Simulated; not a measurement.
# Ge4Pt4Zr4, r2SCAN: a self-consistent calculation at fixed positions

Program: an electronic-structure code (development build), plane waves with its own PAW datasets. The cell is a crystal's, with a point defect. It was generated, and needn't be a real material.

## Input

Lengths are in Å, energies in eV and positions fractional. Keys for the starting density, mixing and convergence are left out.

```yaml
crystal:
  lattice:
    - [6.503447, 0.11866, 0.066437]
    - [0.070846, 4.005537, -0.07027]
    - [0.076482, -0.135491, 7.592705]
  atoms:
    - { symbol: Ge, position: [0.13908, 0.163327, 0.093832] }
    - { symbol: Pt, position: [0.377699, 0.784731, 0.57312] }
    - { symbol: Pt, position: [0.65062, 0.262584, 0.460864] }
    - { symbol: Pt, position: [0.890668, 0.678678, 0.937579] }
    - { symbol: Zr, position: [0.031355, 0.240191, 0.68986] }
    - { symbol: Zr, position: [0.506409, 0.778907, 0.210549] }
    - { symbol: Zr, position: [0.505349, 0.320249, 0.788499] }
    - { symbol: Zr, position: [0.972498, 0.800555, 0.286463] }
    - { symbol: Ge, position: [0.262389, 0.283991, 0.364448] }
    - { symbol: Ge, position: [0.219962, 0.759628, 0.900732] }
    - { symbol: Pt, position: [0.809993, 0.26134, 0.126281] }
    - { symbol: Ge, position: [0.723575, 0.719356, 0.642138] }
kpoints:
  mp_grid: { grid: [3, 5, 3], shift: [0.5, 0.5, 0.0] }
magnetization:
  spin_polarized: false
scf:
  occupations: { method: fermi_dirac }
  lower_state_search: "off"
hamiltonian:
  pseudopotentials: { kind: paw }
  xc: r2scan
basis:
  ecutwfc: 500
```

## Result

- Free energy: -84141.3869 eV per cell, -7011.7822 eV per atom (its zero depends on the PAW datasets)
- Energy extrapolated to zero smearing: -84141.2962 eV per cell
- Valence electrons: 176
- k-points at the start of the run: 23
- Spin: not polarised

Electrons near each atom are the smooth valence density's integral over a sphere (radii in Å: Ge 1.40, Pt 1.40, Zr 1.40). The spheres may overlap, only waves up to 11 Å⁻¹ are summed, and the values aren't ionic charges.

| Atom | Electrons |
|---|---|
| Ge 1 | 14.12 |
| Pt 2 | 17.40 |
| Pt 3 | 17.43 |
| Pt 4 | 17.73 |
| Zr 5 | 10.06 |
| Zr 6 | 10.04 |
| Zr 7 | 10.30 |
| Zr 8 | 10.40 |
| Ge 9 | 13.49 |
| Ge 10 | 13.87 |
| Pt 11 | 17.83 |
| Ge 12 | 13.86 |

Long-wave Fourier components of the smooth valence density, as the integral over the cell of the density times exp(-iG·r), in electrons:

| h k l | d, Å | Re | Im |
|---|---|---|---|
| 0 0 1 | 7.588 | -0.51 | -1.92 |
| 1 0 0 | 6.499 | 4.54 | 5.11 |
| 1 0 1 | 4.989 | 33.4 | -6.75 |
| 1 0 -1 | 4.885 | 32.1 | 6.06 |
| 0 1 0 | 4.002 | -2.03 | 0.35 |
| 0 0 2 | 3.794 | 6.76 | -9.50 |
| 0 1 -1 | 3.593 | 22.5 | 14.2 |
| 0 1 1 | 3.488 | -23.0 | -3.04 |
| 1 1 0 | 3.464 | 5.83 | -14.0 |
| 1 -1 0 | 3.353 | -0.38 | -8.07 |
| 1 0 2 | 3.307 | 15.4 | 1.92 |
| 2 0 0 | 3.250 | -15.4 | 3.41 |
| 1 0 -2 | 3.247 | -15.7 | 0.33 |
| 1 1 -1 | 3.175 | 1.05 | -0.66 |

This state isn't known to be the ground state.
